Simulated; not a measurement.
# O4Bi2Pb2, r2SCAN: a self-consistent calculation at fixed positions

Program: an electronic-structure code (development build), plane waves with its own PAW datasets. The cell is a known structure type with other elements put in, at an estimated volume. It was generated, and needn't be a real material.

## Input

Lengths are in Å, energies in eV and positions fractional. Keys for the starting density, mixing and convergence are left out.

```yaml
crystal:
  lattice:
    - [3.370057, 0.0, 0.0]
    - [-1.685029, 2.918556, 0.0]
    - [0.0, 0.0, 14.431628]
  atoms:
    - { symbol: O, position: [0.3333, 0.6667, 0.075] }
    - { symbol: O, position: [0.6666, 0.3333, 0.575] }
    - { symbol: O, position: [0.3333, 0.6667, 0.425] }
    - { symbol: O, position: [0.6667, 0.3334, 0.925] }
    - { symbol: Bi, position: [0.3333, 0.6667, 0.25] }
    - { symbol: Bi, position: [0.6666, 0.3333, 0.75] }
    - { symbol: Pb, position: [0.0, 0.0, 0.0] }
    - { symbol: Pb, position: [0.0, 0.0, 0.5] }
kpoints:
  mp_grid: { grid: [6, 6, 2], shift: [0.0, 0.0, 0.5] }
magnetization:
  spin_polarized: false
scf:
  occupations: { method: fermi_dirac }
  lower_state_search: "off"
hamiltonian:
  pseudopotentials: { kind: paw }
  xc: r2scan
basis:
  ecutwfc: 500
```

## Result

- Free energy: -50932.6313 eV per cell, -6366.5789 eV per atom (its zero depends on the PAW datasets)
- Energy extrapolated to zero smearing: -50932.5464 eV per cell
- Valence electrons: 82
- k-points at the start of the run: 36
- Spin: not polarised

Electrons near each atom are the smooth valence density's integral over a sphere (radii in Å: O 0.95, Bi 1.40, Pb 1.40). The spheres may overlap, only waves up to 11 Å⁻¹ are summed, and the values aren't ionic charges.

| Atom | Electrons |
|---|---|
| O 1 | 5.67 |
| O 2 | 5.67 |
| O 3 | 5.67 |
| O 4 | 5.67 |
| Bi 5 | 12.72 |
| Bi 6 | 12.72 |
| Pb 7 | 12.16 |
| Pb 8 | 12.16 |

Long-wave Fourier components of the smooth valence density, as its integral over the cell times exp(-iG·r), in electrons:

| h k l | d, Å | Re | Im |
|---|---|---|---|
| 0 0 2 | 7.216 | 11.6 | 0.00 |
| 0 0 4 | 3.608 | 30.4 | 0.00 |
| 0 1 0 | 2.919 | -1.90 | 0.00 |
| 1 -1 0 | 2.919 | -1.91 | -0.01 |
| 1 0 0 | 2.919 | -1.90 | 0.00 |
| 0 1 1 | 2.861 | 19.7 | 0.00 |
| 0 1 -1 | 2.861 | -19.7 | 0.00 |
| 1 -1 1 | 2.861 | 19.7 | 0.01 |
| 1 -1 -1 | 2.861 | -19.7 | -0.01 |
| 1 0 1 | 2.861 | -19.7 | 0.00 |
| 1 0 -1 | 2.861 | 19.7 | 0.01 |
| 0 1 2 | 2.706 | 15.4 | 0.00 |
| 0 1 -2 | 2.706 | 15.4 | 0.00 |
| 1 -1 2 | 2.706 | 15.4 | 0.00 |

This state isn't known to be the ground state.
